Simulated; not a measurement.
# Zn2CaSb2, PBE: a self-consistent calculation at fixed positions

Program: an electronic-structure code (development build), plane waves with its own PAW datasets. The cell is a slab in vacuum. It was generated, and needn't be a real material.

## Input

Lengths are in Å, energies in eV and positions fractional. Keys for the starting density, mixing and convergence are left out.

```yaml
crystal:
  lattice:
    - [4.524046, 0.0, 0.0]
    - [-0.037564, 7.485684, 0.0]
    - [0.0, 0.0, 12.232679]
  atoms:
    - { symbol: Zn, position: [0.209845, 0.633122, 0.247684] }
    - { symbol: Zn, position: [0.279897, 0.385496, 0.057476] }
    - { symbol: Ca, position: [0.727071, 0.993172, 0.171604] }
    - { symbol: Sb, position: [0.211095, 0.255432, 0.248814] }
    - { symbol: Sb, position: [0.270824, 0.743225, 0.047539] }
kpoints:
  mp_grid: { grid: [4, 3, 1], shift: [0.5, 0.0, 0.0] }
magnetization:
  spin_polarized: false
scf:
  occupations: { method: fermi_dirac }
  lower_state_search: "off"
hamiltonian:
  pseudopotentials: { kind: paw }
  xc: pbe
basis:
  ecutwfc: 420
```

## Result

- Free energy: -21422.6607 eV per cell, -4284.5321 eV per atom (its zero depends on the PAW datasets)
- Energy extrapolated to zero smearing: -21422.6090 eV per cell
- Valence electrons: 64
- k-points at the start of the run: 6
- Spin: not polarised

Electrons near each atom are the smooth valence density's integral over a sphere (radii in Å: Zn 1.40, Ca 1.40, Sb 1.40). The spheres may overlap, only waves up to 11 Å⁻¹ are summed, and the values aren't ionic charges.

| Atom | Electrons |
|---|---|
| Zn 1 | 10.99 |
| Zn 2 | 11.04 |
| Ca 3 | 8.36 |
| Sb 4 | 13.13 |
| Sb 5 | 13.10 |

Long-wave Fourier components of the smooth valence density, as its integral over the cell times exp(-iG·r), in electrons:

| h k l | d, Å | Re | Im |
|---|---|---|---|
| 0 0 1 | 12.233 | 29.5 | -42.9 |
| 0 1 0 | 7.486 | -8.22 | 1.27 |
| 0 1 1 | 6.385 | -7.90 | 9.67 |
| 0 1 -1 | 6.385 | -0.80 | 2.71 |
| 0 0 2 | 6.116 | -9.57 | -22.0 |
| 0 1 2 | 4.736 | -0.41 | 8.50 |
| 0 1 -2 | 4.736 | -5.68 | 9.77 |
| 1 0 0 | 4.524 | 0.89 | -35.1 |
| 1 0 1 | 4.243 | -24.5 | -19.7 |
| 1 0 -1 | 4.243 | 17.5 | -13.4 |
| 0 0 3 | 4.078 | 3.54 | 4.11 |
| 1 -1 0 | 3.881 | -1.85 | 21.5 |
| 1 1 0 | 3.863 | -0.61 | 19.2 |
| 0 2 0 | 3.743 | -14.0 | 0.32 |

This state isn't known to be the ground state.
